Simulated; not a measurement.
# O7N2P2, PBE: a self-consistent calculation at fixed positions

Program: an electronic-structure code (development build), plane waves with its own PAW datasets. The cell is a known structure type with other elements put in, then strained and with its atoms displaced. It was generated, and needn't be a real material.

## Input

Lengths are in Å, energies in eV and positions fractional. Keys for the starting density, mixing and convergence are left out.

```yaml
crystal:
  lattice:
    - [3.284451, 3.948318, -0.144803]
    - [3.188974, -3.873482, 0.108483]
    - [1.118859, 0.146469, -4.285769]
  atoms:
    - { symbol: O, position: [0.983392, 0.969026, 0.996358] }
    - { symbol: O, position: [0.427288, 0.122928, 0.336417] }
    - { symbol: O, position: [0.944265, 0.677084, 0.669093] }
    - { symbol: O, position: [0.601004, 0.947981, 0.703236] }
    - { symbol: O, position: [0.081668, 0.361357, 0.284231] }
    - { symbol: "N", position: [0.273488, 0.683224, 0.515501] }
    - { symbol: "N", position: [0.698707, 0.308, 0.515756] }
    - { symbol: P, position: [0.218329, 0.20715, 0.112616] }
    - { symbol: P, position: [0.769633, 0.729568, 0.908794] }
    - { symbol: O, position: [0.393375, 0.41547, 0.78815] }
    - { symbol: O, position: [0.604175, 0.581689, 0.190276] }
kpoints:
  mp_grid: { grid: [4, 4, 4], shift: [0.5, 0.5, 0.5] }
magnetization:
  spin_polarized: false
scf:
  occupations: { method: fermi_dirac }
  lower_state_search: "off"
hamiltonian:
  pseudopotentials: { kind: paw }
  xc: pbe
basis:
  ecutwfc: 420
```

## Result

- Free energy: -6228.8458 eV per cell, -566.2587 eV per atom (its zero depends on the PAW datasets)
- Energy extrapolated to zero smearing: -6228.7804 eV per cell
- Valence electrons: 62
- k-points at the start of the run: 32
- Spin: not polarised

Electrons near each atom are the smooth valence density's integral over a sphere (radii in Å: O 0.95, N 1.02, P 1.39). The spheres may overlap, only waves up to 11 Å⁻¹ are summed, and the values aren't ionic charges.

| Atom | Electrons |
|---|---|
| O 1 | 5.91 |
| O 2 | 5.59 |
| O 3 | 6.11 |
| O 4 | 5.52 |
| O 5 | 6.06 |
| N 6 | 4.15 |
| N 7 | 4.13 |
| P 8 | 8.90 |
| P 9 | 10.55 |
| O 10 | 5.66 |
| O 11 | 6.01 |

Long-wave Fourier components of the smooth valence density, as its integral over the cell times exp(-iG·r), in electrons:

| h k l | d, Å | Re | Im |
|---|---|---|---|
| 1 0 0 | 4.898 | -3.43 | 0.40 |
| 0 1 0 | 4.865 | -3.60 | -0.29 |
| 0 0 1 | 4.273 | -2.77 | 0.59 |
| 1 -1 0 | 3.904 | 7.76 | -2.13 |
| 1 0 1 | 3.691 | -0.33 | 0.86 |
| 0 1 1 | 3.502 | -5.90 | 3.41 |
| 1 1 0 | 3.127 | -5.36 | 5.48 |
| 0 1 -1 | 2.982 | 11.5 | -0.55 |
| 1 -1 1 | 2.978 | 16.4 | 0.51 |
| 1 1 1 | 2.905 | -9.27 | -0.92 |
| 1 0 -1 | 2.893 | 8.14 | 1.40 |
| 1 -1 -1 | 2.795 | 14.8 | 2.74 |
| 2 0 0 | 2.449 | 7.60 | -1.39 |
| 0 2 0 | 2.433 | 2.20 | -0.02 |

This state isn't known to be the ground state.
